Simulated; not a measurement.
# ErGa5Pd, PBE: a self-consistent calculation at fixed positions

Program: an electronic-structure code (development build), plane waves with its own PAW datasets. The cell is a known structure type with other elements put in, then strained and with its atoms displaced. It was generated, and needn't be a real material.

## Input

Lengths are in Å, energies in eV and positions fractional. Keys for the starting density, mixing and convergence are left out.

```yaml
crystal:
  lattice:
    - [4.303863, -0.012441, 0.015845]
    - [-0.012441, 4.338335, -0.016093]
    - [0.024757, -0.025145, 6.767044]
  atoms:
    - { symbol: Er, position: [0.03778, 0.975538, 0.960715] }
    - { symbol: Ga, position: [0.98192, 0.475301, 0.33153] }
    - { symbol: Ga, position: [0.438936, 0.032746, 0.313346] }
    - { symbol: Ga, position: [0.004147, 0.496027, 0.690607] }
    - { symbol: Ga, position: [0.510823, 0.989455, 0.656019] }
    - { symbol: Ga, position: [0.577736, 0.471182, 0.998806] }
    - { symbol: Pd, position: [0.001063, 0.925781, 0.445802] }
kpoints:
  mp_grid: { grid: [4, 4, 3], shift: [0.0, 0.5, 0.0] }
magnetization:
  spin_polarized: false
scf:
  occupations: { method: fermi_dirac }
  lower_state_search: "off"
hamiltonian:
  pseudopotentials: { kind: paw }
  xc: pbe
basis:
  ecutwfc: 420
```

## Result

- Free energy: -37974.6584 eV per cell, -5424.9512 eV per atom (its zero depends on the PAW datasets)
- Energy extrapolated to zero smearing: -37974.3868 eV per cell
- Valence electrons: 105
- k-points at the start of the run: 24
- Spin: not polarised

Electrons near each atom are the smooth valence density's integral over a sphere (radii in Å: Er 1.40, Ga 1.40, Pd 1.40). The spheres may overlap, only waves up to 11 Å⁻¹ are summed, and the values aren't ionic charges.

| Atom | Electrons |
|---|---|
| Er 1 | 20.10 |
| Ga 2 | 12.60 |
| Ga 3 | 12.53 |
| Ga 4 | 12.17 |
| Ga 5 | 12.16 |
| Ga 6 | 11.91 |
| Pd 7 | 18.08 |

Long-wave Fourier components of the smooth valence density, as its integral over the cell times exp(-iG·r), in electrons:

| h k l | d, Å | Re | Im |
|---|---|---|---|
| 0 0 1 | 6.767 | -5.60 | -0.89 |
| 0 1 0 | 4.338 | 19.7 | 3.93 |
| 1 0 0 | 4.304 | 22.8 | -1.58 |
| 0 1 -1 | 3.664 | -4.20 | -2.24 |
| 1 0 1 | 3.643 | -7.31 | 1.94 |
| 0 1 1 | 3.640 | -8.42 | -5.33 |
| 1 0 -1 | 3.619 | -3.49 | 1.42 |
| 0 0 2 | 3.383 | 10.7 | 15.3 |
| 1 -1 0 | 3.064 | -3.79 | -19.8 |
| 1 1 0 | 3.047 | -2.29 | -2.81 |
| 1 -1 1 | 2.802 | 19.2 | -6.00 |
| 1 -1 -1 | 2.780 | 30.9 | -3.76 |
| 1 1 -1 | 2.778 | 29.3 | -6.62 |
| 1 1 1 | 2.778 | 26.2 | -6.60 |

This state isn't known to be the ground state.
